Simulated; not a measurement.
# AuMn3N, a composed functional: a self-consistent calculation at fixed positions

Program: an electronic-structure code (development build), plane waves with its own PAW datasets. The cell is a known structure type with other elements put in, then strained and with its atoms displaced. It was generated, and needn't be a real material.

## Input

Lengths are in Å, energies in eV and positions fractional. Keys for the starting density, mixing and convergence are left out.

```yaml
crystal:
  lattice:
    - [4.125684, -0.054868, -0.003284]
    - [-0.054868, 4.131001, -0.039263]
    - [-0.003284, -0.039263, 4.132681]
  atoms:
    - { symbol: Au, position: [0.021962, 0.980823, 0.003777] }
    - { symbol: Mn, position: [0.000259, 0.569604, 0.543014] }
    - { symbol: Mn, position: [0.492603, 0.983407, 0.509384] }
    - { symbol: Mn, position: [0.447362, 0.477585, 0.049311] }
    - { symbol: "N", position: [0.487616, 0.455089, 0.495466] }
kpoints:
  mp_grid: { grid: [5, 4, 4], shift: [0.5, 0.0, 0.5] }
magnetization:
  spin_polarized: false
scf:
  occupations: { method: cold, width: 0.0102 }
  lower_state_search: "off"
hamiltonian:
  pseudopotentials: { kind: paw }
  xc: { exchange: r2scan, correlation: pbe }
basis:
  ecutwfc: 500
```

## Result

- Free energy: -25252.7993 eV per cell, -5050.5599 eV per atom (its zero depends on the PAW datasets)
- Energy extrapolated to zero smearing: -25252.7993 eV per cell
- Valence electrons: 69
- k-points at the start of the run: 40
- Spin: not polarised

Electrons near each atom are the smooth valence density's integral over a sphere (radii in Å: Au 1.40, Mn 1.40, N 1.02). The spheres may overlap, only waves up to 11 Å⁻¹ are summed, and the values aren't ionic charges.

| Atom | Electrons |
|---|---|
| Au 1 | 17.90 |
| Mn 2 | 14.46 |
| Mn 3 | 14.52 |
| Mn 4 | 14.62 |
| N 5 | 4.97 |

Long-wave Fourier components of the smooth valence density, as its integral over the cell times exp(-iG·r), in electrons:

| h k l | d, Å | Re | Im |
|---|---|---|---|
| 0 0 1 | 4.132 | -1.68 | -0.24 |
| 0 1 0 | 4.129 | -0.30 | 5.36 |
| 1 0 0 | 4.125 | -1.02 | -6.88 |
| 1 -1 0 | 2.958 | 4.90 | -5.47 |
| 0 1 -1 | 2.949 | 5.36 | -5.41 |
| 1 0 -1 | 2.922 | 6.77 | -8.94 |
| 1 0 1 | 2.916 | 4.70 | 0.96 |
| 0 1 1 | 2.893 | 1.92 | -3.20 |
| 1 1 0 | 2.880 | 4.14 | 8.37 |
| 1 -1 1 | 2.419 | 32.6 | -2.74 |
| 1 -1 -1 | 2.391 | 29.4 | 8.47 |
| 1 1 -1 | 2.379 | 29.9 | 5.69 |
| 1 1 1 | 2.347 | 30.2 | -4.87 |
| 0 0 2 | 2.066 | 30.2 | -9.64 |

This state isn't known to be the ground state.
